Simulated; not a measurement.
# Pt6B2Pr2, r2SCAN: a self-consistent calculation at fixed positions

Program: an electronic-structure code (development build), plane waves with its own PAW datasets. The cell is disordered. It was generated, and needn't be a real material.

## Input

Lengths are in Å, energies in eV and positions fractional. Keys for the starting density, mixing and convergence are left out.

```yaml
crystal:
  lattice:
    - [6.204137, 0.32748, -0.349808]
    - [-0.055409, 4.808058, -0.168143]
    - [0.440629, -0.763946, 5.482949]
  atoms:
    - { symbol: Pt, position: [0.696614, 0.953458, 0.144959] }
    - { symbol: Pt, position: [0.297656, 0.0544, 0.268063] }
    - { symbol: Pt, position: [0.73556, 0.441669, 0.09662] }
    - { symbol: Pt, position: [0.439843, 0.610344, 0.39478] }
    - { symbol: B, position: [0.728541, 0.615447, 0.664059] }
    - { symbol: B, position: [0.404604, 0.346504, 0.049481] }
    - { symbol: Pr, position: [0.593739, 0.121087, 0.652546] }
    - { symbol: Pr, position: [0.087527, 0.161112, 0.803607] }
    - { symbol: Pt, position: [0.341151, 0.662621, 0.829525] }
    - { symbol: Pt, position: [0.082736, 0.638692, 0.200849] }
kpoints:
  mp_grid: { grid: [3, 4, 4], shift: [0.0, 0.0, 0.0] }
magnetization:
  spin_polarized: false
scf:
  occupations: { method: fermi_dirac }
  lower_state_search: standard
hamiltonian:
  pseudopotentials: { kind: paw }
  xc: r2scan
basis:
  ecutwfc: 500
```

## Result

- Free energy: -89427.8783 eV per cell, -8942.7878 eV per atom (its zero depends on the PAW datasets)
- Energy extrapolated to zero smearing: -89427.6071 eV per cell
- Valence electrons: 140
- k-points at the start of the run: 26
- Spin: not polarised

Electrons near each atom are the smooth valence density's integral over a sphere (radii in Å: Pt 1.40, B 1.15, Pr 1.40). The spheres may overlap, only waves up to 11 Å⁻¹ are summed, and the values aren't ionic charges.

| Atom | Electrons |
|---|---|
| Pt 1 | 17.34 |
| Pt 2 | 17.46 |
| Pt 3 | 17.66 |
| Pt 4 | 17.65 |
| B 5 | 2.45 |
| B 6 | 3.30 |
| Pr 7 | 10.79 |
| Pr 8 | 10.57 |
| Pt 9 | 17.39 |
| Pt 10 | 17.36 |

Long-wave Fourier components of the smooth valence density, as its integral over the cell times exp(-iG·r), in electrons:

| h k l | d, Å | Re | Im |
|---|---|---|---|
| 1 0 0 | 6.215 | -23.1 | -10.0 |
| 0 0 1 | 5.468 | 18.8 | -28.1 |
| 0 1 0 | 4.734 | -5.75 | 12.8 |
| 1 0 1 | 4.156 | 15.3 | 10.4 |
| 1 0 -1 | 4.057 | 7.55 | 11.5 |
| 0 1 -1 | 3.933 | -13.4 | -0.84 |
| 1 1 0 | 3.853 | 10.7 | -2.85 |
| 1 -1 0 | 3.684 | -12.7 | 6.19 |
| 1 1 -1 | 3.356 | -5.36 | -12.2 |
| 0 1 1 | 3.306 | 4.81 | -0.69 |
| 1 -1 1 | 3.292 | -23.6 | 1.52 |
| 2 0 0 | 3.107 | -15.9 | -4.10 |
| 1 1 1 | 2.978 | 1.50 | 13.2 |
| 1 -1 -1 | 2.863 | 8.02 | -7.62 |

This state isn't known to be the ground state.
